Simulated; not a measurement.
# F3KMn, a composed functional: a self-consistent calculation at fixed positions

Program: an electronic-structure code (development build), plane waves with its own PAW datasets. The cell is strained, with displaced atoms. It was generated, and needn't be a real material.

## Input

Lengths are in Å, energies in eV and positions fractional. Keys for the starting density, mixing and convergence are left out.

```yaml
crystal:
  lattice:
    - [4.101352, -0.002425, 0.002931]
    - [-0.002425, 4.095355, -0.008379]
    - [0.002931, -0.008379, 4.093675]
  atoms:
    - { symbol: F, position: [0.494998, 0.015592, 0.027089] }
    - { symbol: F, position: [0.009119, 0.456618, 0.989558] }
    - { symbol: F, position: [0.016677, 0.002351, 0.503362] }
    - { symbol: K, position: [0.514672, 0.490822, 0.531172] }
    - { symbol: Mn, position: [0.986025, 0.974337, 0.999683], spin: 4.5 }
kpoints:
  mp_grid: { grid: [3, 3, 3], shift: [0, 0, 0] }
magnetization:
  spin_polarized: true
scf:
  occupations: { method: cold, width: 0.0761 }
hamiltonian:
  pseudopotentials: { kind: paw }
  xc: { preset: r2scan0, exx: 0.19 }
basis:
  ecutwfc: 500
```

## Result

The hybrid ran on the mesh above. Its free energy and density were then corrected to a 5×5×5 mesh, by adding the change that an r2SCAN run showed between the two meshes.

- Free energy: -7880.2737 eV per cell, -1576.0547 eV per atom (its zero depends on the PAW datasets)
- Valence electrons: 45
- k-points at the start of the run: 14
- Spin: collinear
- Total spin moment of the cell: about 5.0 μB

Electrons near each atom are the smooth valence density's integral over a sphere (radii in Å: F 0.96, K 1.40, Mn 1.40). The spheres may overlap, only waves up to 11 Å⁻¹ are summed, and the values aren't ionic charges. The spin moments are the program's own, from other spheres that don't overlap.

| Atom | Electrons | Spin moment, μB |
|---|---|---|
| F 1 | 6.79 | 0.07 |
| F 2 | 6.80 | 0.07 |
| F 3 | 6.79 | 0.07 |
| K 4 | 7.83 | 0.00 |
| Mn 5 | 14.42 | 4.14 |

Long-wave Fourier components of the smooth valence density, as its integral over the cell times exp(-iG·r), in electrons:

| h k l | d, Å | Re | Im |
|---|---|---|---|
| 1 0 0 | 4.101 | 11.8 | 0.41 |
| 0 1 0 | 4.095 | 11.9 | -0.87 |
| 0 0 1 | 4.094 | 11.9 | 0.74 |
| 0 1 -1 | 2.901 | 9.40 | 2.08 |
| 1 -1 0 | 2.900 | 9.81 | -0.90 |
| 1 0 1 | 2.899 | 9.43 | 1.02 |
| 1 1 0 | 2.896 | 9.35 | 0.89 |
| 1 0 -1 | 2.895 | 9.59 | 0.07 |
| 0 1 1 | 2.889 | 9.48 | -2.08 |
| 1 -1 1 | 2.371 | -8.82 | 2.64 |
| 1 1 -1 | 2.366 | -9.33 | 0.83 |
| 1 1 1 | 2.362 | -9.00 | 3.56 |
| 1 -1 -1 | 2.362 | -8.62 | -0.10 |
| 2 0 0 | 2.051 | 23.1 | -0.25 |

This state isn't known to be the ground state.
